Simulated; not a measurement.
# K2Cr2As2, PBE: a self-consistent calculation at fixed positions

Program: an electronic-structure code (development build), plane waves with its own PAW datasets. The cell is a known structure type with other elements put in, at an estimated volume. It was generated, and needn't be a real material.

## Input

Lengths are in Å, energies in eV and positions fractional. Keys for the starting density, mixing and convergence are left out.

```yaml
crystal:
  lattice:
    - [4.317239, 0.0, 0.0]
    - [-2.158619, 3.738842, 0.0]
    - [0.0, 0.0, 10.112736]
  atoms:
    - { symbol: K, position: [0.0, 0.0, 0.0] }
    - { symbol: K, position: [0.0, 0.0, 0.5] }
    - { symbol: Cr, position: [0.3333, 0.6667, 0.75] }
    - { symbol: Cr, position: [0.6666, 0.3333, 0.25] }
    - { symbol: As, position: [0.3333, 0.6667, 0.25] }
    - { symbol: As, position: [0.6666, 0.3333, 0.75] }
kpoints:
  mp_grid: { grid: [5, 5, 2], shift: [0.0, 0.0, 0.0] }
magnetization:
  spin_polarized: false
scf:
  occupations: { method: gaussian, width: 0.0137 }
  lower_state_search: "off"
hamiltonian:
  pseudopotentials: { kind: paw }
  xc: pbe
basis:
  ecutwfc: 420
```

## Result

- Free energy: -19539.8332 eV per cell, -3256.6389 eV per atom (its zero depends on the PAW datasets)
- Energy extrapolated to zero smearing: -19539.8306 eV per cell
- Valence electrons: 76
- k-points at the start of the run: 18
- Spin: not polarised

Electrons near each atom are the smooth valence density's integral over a sphere (radii in Å: K 1.40, Cr 1.40, As 1.40). The spheres may overlap, only waves up to 11 Å⁻¹ are summed, and the values aren't ionic charges.

| Atom | Electrons |
|---|---|
| K 1 | 7.86 |
| K 2 | 7.86 |
| Cr 3 | 13.12 |
| Cr 4 | 13.12 |
| As 5 | 14.13 |
| As 6 | 14.13 |

Long-wave Fourier components of the smooth valence density, as its integral over the cell times exp(-iG·r), in electrons:

| h k l | d, Å | Re | Im |
|---|---|---|---|
| 0 0 2 | 5.056 | -35.5 | 0.00 |
| 0 1 0 | 3.739 | -10.1 | 0.00 |
| 1 0 0 | 3.739 | -10.1 | -0.01 |
| 1 -1 0 | 3.739 | -10.1 | -0.01 |
| 0 1 1 | 3.507 | 1.41 | 0.00 |
| 0 1 -1 | 3.507 | -1.41 | 0.00 |
| 1 0 1 | 3.507 | -1.41 | 0.00 |
| 1 0 -1 | 3.507 | 1.41 | 0.00 |
| 1 -1 1 | 3.507 | 1.41 | 0.00 |
| 1 -1 -1 | 3.507 | -1.41 | 0.00 |
| 0 1 2 | 3.006 | 29.5 | 0.00 |
| 0 1 -2 | 3.006 | 29.5 | 0.00 |
| 1 0 2 | 3.006 | 29.6 | 0.01 |
| 1 0 -2 | 3.006 | 29.6 | 0.01 |

This state isn't known to be the ground state.
